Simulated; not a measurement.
# Ni2SnV, PBEsol with spin-orbit coupling: a self-consistent calculation at fixed positions

Program: an electronic-structure code (development build), plane waves with its own PAW datasets. The cell is strained, with displaced atoms. It was generated, and needn't be a real material.

## Input

Lengths are in Å, energies in eV and positions fractional. Keys for the starting density, mixing and convergence are left out.

```yaml
crystal:
  lattice:
    - [0.020485, 3.089751, 3.156696]
    - [3.048634, 0.115934, 3.061246]
    - [3.181031, 3.126699, -0.016463]
  atoms:
    - { symbol: Ni, position: [0.276644, 0.250135, 0.236197] }
    - { symbol: Ni, position: [0.72693, 0.786217, 0.724] }
    - { symbol: Sn, position: [0.979113, 0.02938, 0.991728] }
    - { symbol: V, position: [0.507892, 0.49302, 0.499946] }
kpoints:
  mp_grid: { grid: [5, 5, 5], shift: [0.5, 0.5, 0.0] }
magnetization:
  noncollinear: true
  spin_orbit: true
scf:
  occupations: { method: fermi_dirac }
hamiltonian:
  pseudopotentials: { kind: paw_fr }
  xc: pbesol
basis:
  ecutwfc: 420
```

## Result

- Free energy: -20448.0235 eV per cell, -5112.0059 eV per atom (its zero depends on the PAW datasets)
- Energy extrapolated to zero smearing: -20447.9449 eV per cell
- Valence electrons: 63
- k-points at the start of the run: 63
- Spin: spinor wavefunctions, with every site's spin moment under 0.01 μB

Electrons near each atom are the smooth valence density's integral over a sphere (radii in Å: Ni 1.38, Sn 1.40, V 1.40). The spheres may overlap, only waves up to 11 Å⁻¹ are summed, and the values aren't ionic charges.

| Atom | Electrons |
|---|---|
| Ni 1 | 17.75 |
| Ni 2 | 17.77 |
| Sn 3 | 12.46 |
| V 4 | 12.03 |

Long-wave Fourier components of the smooth valence density, as the integral over the cell of the density times exp(-iG·r), in electrons:

| h k l | d, Å | Re | Im |
|---|---|---|---|
| 0 0 1 | 3.638 | -1.09 | 0.35 |
| 1 1 1 | 3.615 | 2.44 | 0.04 |
| 1 0 0 | 3.579 | -4.63 | 1.74 |
| 0 1 0 | 3.436 | 3.11 | -2.46 |
| 1 1 0 | 3.115 | -10.6 | 3.00 |
| 0 1 1 | 3.100 | -10.8 | -1.04 |
| 1 0 1 | 3.047 | -10.3 | -1.99 |
| 1 0 -1 | 2.239 | 34.9 | -2.94 |
| 1 1 2 | 2.230 | 34.8 | 3.08 |
| 2 1 1 | 2.208 | 34.1 | 0.15 |
| 1 2 1 | 2.158 | 33.8 | -3.37 |
| 0 1 -1 | 2.149 | 32.9 | -6.26 |
| 1 -1 0 | 2.120 | 32.3 | 3.34 |
| 0 1 2 | 1.909 | -1.25 | -0.73 |

A later search on this cell and these settings reached a state 6.9 meV per atom lower, so the state above isn't the ground state.
